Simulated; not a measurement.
# Co4Sn4Dy4, PBE: a self-consistent calculation at fixed positions

Program: an electronic-structure code (development build), plane waves with its own PAW datasets. The cell is strained, with displaced atoms. It was generated, and needn't be a real material.

## Input

Lengths are in Å, energies in eV and positions fractional. Keys for the starting density, mixing and convergence are left out.

```yaml
crystal:
  lattice:
    - [7.283305, 0.043951, 0.026101]
    - [0.027921, 4.630135, 0.029732]
    - [0.027261, 0.048883, 7.309046]
  atoms:
    - { symbol: Co, position: [0.157405, 0.2414, 0.566687] }
    - { symbol: Co, position: [0.332788, 0.755851, 0.065048] }
    - { symbol: Co, position: [0.659288, 0.253481, 0.946808] }
    - { symbol: Co, position: [0.841214, 0.751232, 0.431714] }
    - { symbol: Sn, position: [0.835742, 0.258833, 0.578476] }
    - { symbol: Sn, position: [0.667508, 0.754134, 0.070244] }
    - { symbol: Sn, position: [0.329834, 0.261921, 0.91673] }
    - { symbol: Sn, position: [0.161377, 0.746327, 0.434035] }
    - { symbol: Dy, position: [0.02321, 0.236208, 0.204084] }
    - { symbol: Dy, position: [0.46883, 0.74674, 0.705367] }
    - { symbol: Dy, position: [0.534955, 0.248355, 0.300758] }
    - { symbol: Dy, position: [0.971401, 0.74703, 0.789986] }
kpoints:
  mp_grid: { grid: [3, 4, 3], shift: [0.0, 0.5, 0.0] }
magnetization:
  spin_polarized: false
scf:
  occupations: { method: fermi_dirac }
  lower_state_search: "off"
hamiltonian:
  pseudopotentials: { kind: paw }
  xc: pbe
basis:
  ecutwfc: 420
```

## Result

- Free energy: -87010.9121 eV per cell, -7250.9093 eV per atom (its zero depends on the PAW datasets)
- Energy extrapolated to zero smearing: -87009.3158 eV per cell
- Valence electrons: 204
- k-points at the start of the run: 18
- Spin: not polarised

Electrons near each atom are the smooth valence density's integral over a sphere (radii in Å: Co 1.39, Sn 1.40, Dy 1.40). The spheres may overlap, only waves up to 11 Å⁻¹ are summed, and the values aren't ionic charges.

| Atom | Electrons |
|---|---|
| Co 1 | 16.82 |
| Co 2 | 16.67 |
| Co 3 | 16.78 |
| Co 4 | 16.80 |
| Sn 5 | 12.63 |
| Sn 6 | 12.62 |
| Sn 7 | 12.58 |
| Sn 8 | 12.65 |
| Dy 9 | 17.95 |
| Dy 10 | 17.98 |
| Dy 11 | 17.95 |
| Dy 12 | 18.00 |

Long-wave Fourier components of the smooth valence density, as its integral over the cell times exp(-iG·r), in electrons:

| h k l | d, Å | Re | Im |
|---|---|---|---|
| 0 0 1 | 7.308 | -0.73 | 0.93 |
| 1 0 0 | 7.283 | 2.02 | 0.71 |
| 1 0 1 | 5.177 | -29.1 | 0.43 |
| 1 0 -1 | 5.140 | -35.2 | 0.21 |
| 0 1 0 | 4.630 | 0.68 | 0.12 |
| 0 1 1 | 3.934 | -17.2 | -2.94 |
| 1 1 0 | 3.928 | 2.84 | -0.39 |
| 0 1 -1 | 3.888 | 17.1 | 2.36 |
| 1 -1 0 | 3.886 | -0.08 | -1.24 |
| 0 0 2 | 3.654 | 12.7 | -1.37 |
| 2 0 0 | 3.641 | 10.6 | -0.77 |
| 1 1 1 | 3.482 | 12.1 | -2.18 |
| 1 -1 -1 | 3.441 | -10.4 | 0.42 |
| 1 1 -1 | 3.439 | 10.7 | 2.07 |

This state isn't known to be the ground state.
